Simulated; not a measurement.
# Tl4Pb2Hf2S8, PBE: a self-consistent calculation at fixed positions

Program: an electronic-structure code (development build), plane waves with its own PAW datasets. The cell is strained, with displaced atoms. It was generated, and needn't be a real material.

## Input

Lengths are in Å, energies in eV and positions fractional. Keys for the starting density, mixing and convergence are left out.

```yaml
crystal:
  lattice:
    - [-0.01684, 8.522286, -0.094683]
    - [7.569645, -4.276978, 0.214902]
    - [2.027083, 0.068384, -6.286147]
  atoms:
    - { symbol: Tl, position: [0.633071, 0.542534, 0.775405] }
    - { symbol: Tl, position: [0.134391, 0.484949, 0.715312] }
    - { symbol: Tl, position: [0.364641, 0.500435, 0.18217] }
    - { symbol: Tl, position: [0.890734, 0.505413, 0.246163] }
    - { symbol: Pb, position: [0.589922, 0.984338, 0.763113] }
    - { symbol: Pb, position: [0.361904, 0.990606, 0.267881] }
    - { symbol: Hf, position: [0.110186, 0.002552, 0.783913] }
    - { symbol: Hf, position: [0.838652, 0.985036, 0.219718] }
    - { symbol: S, position: [0.177632, 0.184153, 0.015367] }
    - { symbol: S, position: [0.013009, 0.830312, 0.475717] }
    - { symbol: S, position: [0.78445, 0.773653, 0.002629] }
    - { symbol: S, position: [0.979861, 0.167159, 0.522572] }
    - { symbol: S, position: [0.436329, 0.18516, 0.498816] }
    - { symbol: S, position: [0.267822, 0.822153, 0.937324] }
    - { symbol: S, position: [0.561446, 0.759479, 0.504234] }
    - { symbol: S, position: [0.784255, 0.218621, 0.038638] }
kpoints:
  mp_grid: { grid: [3, 3, 3], shift: [0.0, 0.5, 0.5] }
magnetization:
  spin_polarized: false
scf:
  occupations: { method: fermi_dirac }
  lower_state_search: "off"
hamiltonian:
  pseudopotentials: { kind: paw }
  xc: pbe
basis:
  ecutwfc: 420
```

## Result

- Free energy: -108259.6614 eV per cell, -6766.2288 eV per atom (its zero depends on the PAW datasets)
- Energy extrapolated to zero smearing: -108259.6595 eV per cell
- Valence electrons: 180
- k-points at the start of the run: 14
- Spin: not polarised

Electrons near each atom are the smooth valence density's integral over a sphere (radii in Å: Tl 1.40, Pb 1.40, Hf 1.40, S 1.32). The spheres may overlap, only waves up to 11 Å⁻¹ are summed, and the values aren't ionic charges.

| Atom | Electrons |
|---|---|
| Tl 1 | 11.29 |
| Tl 2 | 11.17 |
| Tl 3 | 11.16 |
| Tl 4 | 11.17 |
| Pb 5 | 11.98 |
| Pb 6 | 12.02 |
| Hf 7 | 23.92 |
| Hf 8 | 23.97 |
| S 9 | 5.48 |
| S 10 | 5.31 |
| S 11 | 5.47 |
| S 12 | 5.30 |
| S 13 | 5.36 |
| S 14 | 5.42 |
| S 15 | 5.36 |
| S 16 | 5.39 |

Long-wave Fourier components of the smooth valence density, as its integral over the cell times exp(-iG·r), in electrons:

| h k l | d, Å | Re | Im |
|---|---|---|---|
| 1 -1 0 | 7.380 | 23.3 | 6.80 |
| 1 0 0 | 7.312 | 18.7 | 1.34 |
| 0 1 0 | 7.247 | 40.6 | 6.49 |
| 0 0 1 | 6.328 | 12.5 | 0.75 |
| 0 1 1 | 5.630 | 1.94 | 0.53 |
| 1 0 1 | 5.226 | 23.6 | 2.48 |
| 1 -1 -1 | 5.134 | -6.12 | -2.96 |
| 1 -1 1 | 4.530 | 20.5 | 7.84 |
| 1 0 -1 | 4.439 | -15.8 | 1.60 |
| 2 -1 0 | 4.260 | -2.85 | 1.35 |
| 1 -2 0 | 4.222 | 11.9 | -6.51 |
| 0 1 -1 | 4.208 | 4.43 | 0.21 |
| 1 1 0 | 4.184 | 7.73 | -3.53 |
| 1 1 1 | 3.998 | 32.8 | 2.34 |

This state isn't known to be the ground state.
